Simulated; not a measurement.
# I3CsGe, PBE: a self-consistent calculation at fixed positions

Program: an electronic-structure code (development build), plane waves with its own PAW datasets. The cell is strained, with displaced atoms. It was generated, and needn't be a real material.

## Input

Lengths are in Å, energies in eV and positions fractional. Keys for the starting density, mixing and convergence are left out.

```yaml
crystal:
  lattice:
    - [4.17041, 2.315984, 3.738132]
    - [-4.113513, 2.29972, 3.681994]
    - [0.014363, -4.478474, 3.616433]
  atoms:
    - { symbol: I, position: [0.51012, 0.99407, 0.511471] }
    - { symbol: I, position: [0.515889, 0.515499, 0.988678] }
    - { symbol: I, position: [0.988354, 0.491447, 0.51874] }
    - { symbol: Cs, position: [0.005988, 0.001836, 0.018727] }
    - { symbol: Ge, position: [0.545096, 0.558958, 0.528836] }
kpoints:
  mp_grid: { grid: [3, 3, 3], shift: [0.5, 0.0, 0.0] }
magnetization:
  spin_polarized: false
scf:
  occupations: { method: fermi_dirac }
  lower_state_search: "off"
hamiltonian:
  pseudopotentials: { kind: paw }
  xc: pbe
basis:
  ecutwfc: 420
```

## Result

- Free energy: -32508.4454 eV per cell, -6501.6891 eV per atom (its zero depends on the PAW datasets)
- Energy extrapolated to zero smearing: -32508.4454 eV per cell
- Valence electrons: 74
- k-points at the start of the run: 14
- Spin: not polarised

Electrons near each atom are the smooth valence density's integral over a sphere (radii in Å: I 1.40, Cs 1.40, Ge 1.40). The spheres may overlap, only waves up to 11 Å⁻¹ are summed, and the values aren't ionic charges.

| Atom | Electrons |
|---|---|
| I 1 | 15.13 |
| I 2 | 15.15 |
| I 3 | 15.12 |
| Cs 4 | 6.67 |
| Ge 5 | 12.75 |

Long-wave Fourier components of the smooth valence density, as its integral over the cell times exp(-iG·r), in electrons:

| h k l | d, Å | Re | Im |
|---|---|---|---|
| 1 0 0 | 6.029 | -20.0 | 6.70 |
| 0 1 0 | 5.952 | -19.7 | 5.57 |
| 0 0 1 | 5.713 | -20.1 | 5.22 |
| 1 0 1 | 4.341 | 1.98 | -6.65 |
| 1 1 0 | 4.336 | 0.89 | -11.0 |
| 0 1 1 | 4.300 | 1.62 | -6.58 |
| 1 -1 0 | 4.142 | 3.22 | 1.85 |
| 1 0 -1 | 3.976 | 3.46 | -0.90 |
| 0 1 -1 | 3.963 | 2.98 | 1.26 |
| 1 1 1 | 3.678 | 32.3 | 4.63 |
| 1 -1 1 | 3.359 | 26.5 | -1.79 |
| 1 -1 -1 | 3.347 | 26.8 | -1.98 |
| 1 1 -1 | 3.267 | 26.3 | 5.06 |
| 2 0 0 | 3.014 | 41.3 | -7.17 |

This state isn't known to be the ground state.
